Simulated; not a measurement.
# COH2, PBE: a self-consistent calculation at fixed positions

Program: an electronic-structure code (development build), plane waves with its own PAW datasets. The system is an isolated atom, molecule or cluster in a periodic box.

## Input

Lengths are in Å, energies in eV and positions fractional. Keys for the starting density, mixing and convergence are left out.

```yaml
crystal:
  lattice:
    - [10.177413, 0.0, 0.0]
    - [0.0, 10.037693, 0.0]
    - [0.0, 0.0, 8.681545]
  atoms:
    - { symbol: C, position: [0.494398738, 0.506645724, 0.505406196] }
    - { symbol: O, position: [0.40812224, 0.586196884, 0.493332442] }
    - { symbol: H, position: [0.59187776, 0.542357334, 0.478443497] }
    - { symbol: H, position: [0.481261715, 0.413803116, 0.521556503] }
kpoints:
  mp_grid: { grid: [1, 1, 1], shift: [0.0, 0.0, 0.0] }
magnetization:
  spin_polarized: false
scf:
  occupations: { method: gaussian, width: 0.0144 }
  lower_state_search: "off"
hamiltonian:
  pseudopotentials: { kind: paw }
  xc: pbe
basis:
  ecutwfc: 420
```

## Result

- Free energy: -848.2555 eV per cell, -212.0639 eV per atom (its zero depends on the PAW datasets)
- Energy extrapolated to zero smearing: -848.2555 eV per cell
- Valence electrons: 12
- k-points at the start of the run: 1
- Spin: not polarised

Electrons near each atom are the smooth valence density's integral over a sphere (radii in Å: C 1.06, O 0.95, H 0.66). The spheres may overlap, only waves up to 11 Å⁻¹ are summed, and the values aren't ionic charges.

| Atom | Electrons |
|---|---|
| C 1 | 5.33 |
| O 2 | 5.95 |
| H 3 | 0.90 |
| H 4 | 1.08 |

Long-wave Fourier components of the smooth valence density, as its integral over the cell times exp(-iG·r), in electrons:

| h k l | d, Å | Re | Im |
|---|---|---|---|
| 1 0 0 | 10.177 | -10.4 | -3.07 |
| 0 1 0 | 10.038 | -10.5 | 3.09 |
| 0 0 1 | 8.681 | -11.4 | -0.14 |
| 1 1 0 | 7.147 | 10.6 | 0.05 |
| 1 -1 0 | 7.147 | 7.60 | 4.95 |
| 1 0 1 | 6.605 | 9.79 | 3.01 |
| 1 0 -1 | 6.605 | 9.89 | 2.85 |
| 0 1 1 | 6.566 | 10.2 | -2.84 |
| 0 1 -1 | 6.566 | 9.73 | -3.05 |
| 1 1 1 | 5.518 | -10.2 | -0.17 |
| 1 1 -1 | 5.518 | -9.93 | 0.07 |
| 1 -1 1 | 5.518 | -6.98 | -4.72 |
| 1 -1 -1 | 5.518 | -7.42 | -4.73 |
| 2 0 0 | 5.089 | 6.45 | 4.68 |

This state isn't known to be the ground state.
